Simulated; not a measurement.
# Co4Si2O8, r2SCAN: a self-consistent calculation at fixed positions

Program: an electronic-structure code (development build), plane waves with its own PAW datasets. The cell is a known structure type with other elements put in, at an estimated volume. It was generated, and needn't be a real material.

## Input

Lengths are in Å, energies in eV and positions fractional. Keys for the starting density, mixing and convergence are left out.

```yaml
crystal:
  lattice:
    - [0.0, 4.10372923, 4.10372923]
    - [4.10372923, 0.0, 4.10372923]
    - [4.10372923, 4.10372923, 0.0]
  atoms:
    - { symbol: Co, position: [0.5, 0.5, 0.5] }
    - { symbol: Co, position: [0.0, 0.5, 0.5] }
    - { symbol: Co, position: [0.5, 0.5, 0.0] }
    - { symbol: Co, position: [0.5, 0.0, 0.5] }
    - { symbol: Si, position: [0.125, 0.125, 0.125] }
    - { symbol: Si, position: [0.875, 0.875, 0.875] }
    - { symbol: O, position: [0.2435, 0.2435, 0.2435] }
    - { symbol: O, position: [0.2305, 0.7565, 0.7565] }
    - { symbol: O, position: [0.2435, 0.2435, 0.7695] }
    - { symbol: O, position: [0.7565, 0.2305, 0.7565] }
    - { symbol: O, position: [0.7695, 0.2435, 0.2435] }
    - { symbol: O, position: [0.7565, 0.7565, 0.7565] }
    - { symbol: O, position: [0.2435, 0.7695, 0.2435] }
    - { symbol: O, position: [0.7565, 0.7565, 0.2305] }
kpoints:
  mp_grid: { grid: [4, 4, 4], shift: [0.0, 0.0, 0.0] }
magnetization:
  spin_polarized: false
scf:
  occupations: { method: fermi_dirac, width: 0.1268 }
  lower_state_search: "off"
hamiltonian:
  pseudopotentials: { kind: paw }
  xc: r2scan
basis:
  ecutwfc: 500
```

## Result

- Free energy: -26353.0993 eV per cell, -1882.3642 eV per atom (its zero depends on the PAW datasets)
- Energy extrapolated to zero smearing: -26352.6857 eV per cell
- Valence electrons: 124
- k-points at the start of the run: 8
- Spin: not polarised

Electrons near each atom are the smooth valence density's integral over a sphere (radii in Å: Co 1.39, Si 1.40, O 0.95). The spheres may overlap, only waves up to 11 Å⁻¹ are summed, and the values aren't ionic charges.

| Atom | Electrons |
|---|---|
| Co 1 | 16.58 |
| Co 2 | 16.58 |
| Co 3 | 16.58 |
| Co 4 | 16.58 |
| Si 5 | 6.27 |
| Si 6 | 6.27 |
| O 7 | 5.80 |
| O 8 | 5.80 |
| O 9 | 5.80 |
| O 10 | 5.80 |
| O 11 | 5.80 |
| O 12 | 5.80 |
| O 13 | 5.80 |
| O 14 | 5.80 |

Long-wave Fourier components of the smooth valence density, as its integral over the cell times exp(-iG·r), in electrons:

| h k l | d, Å | Re | Im |
|---|---|---|---|
| 0 0 1 | 4.739 | -23.8 | 0.00 |
| 0 1 0 | 4.739 | -23.8 | 0.00 |
| 1 0 0 | 4.739 | -23.8 | 0.00 |
| 1 1 1 | 4.739 | 23.8 | 0.00 |
| 0 1 -1 | 2.902 | 1.76 | 0.00 |
| 1 0 -1 | 2.902 | 1.76 | 0.00 |
| 1 1 2 | 2.902 | -1.76 | 0.00 |
| 1 2 1 | 2.902 | -1.76 | 0.00 |
| 1 -1 0 | 2.902 | 1.76 | 0.00 |
| 2 1 1 | 2.902 | -1.76 | 0.00 |
| 0 1 2 | 2.475 | -23.8 | 0.00 |
| 0 2 1 | 2.475 | -23.8 | 0.00 |
| 1 0 2 | 2.475 | -23.8 | 0.00 |
| 1 1 -1 | 2.475 | 23.8 | 0.00 |

This state isn't known to be the ground state.
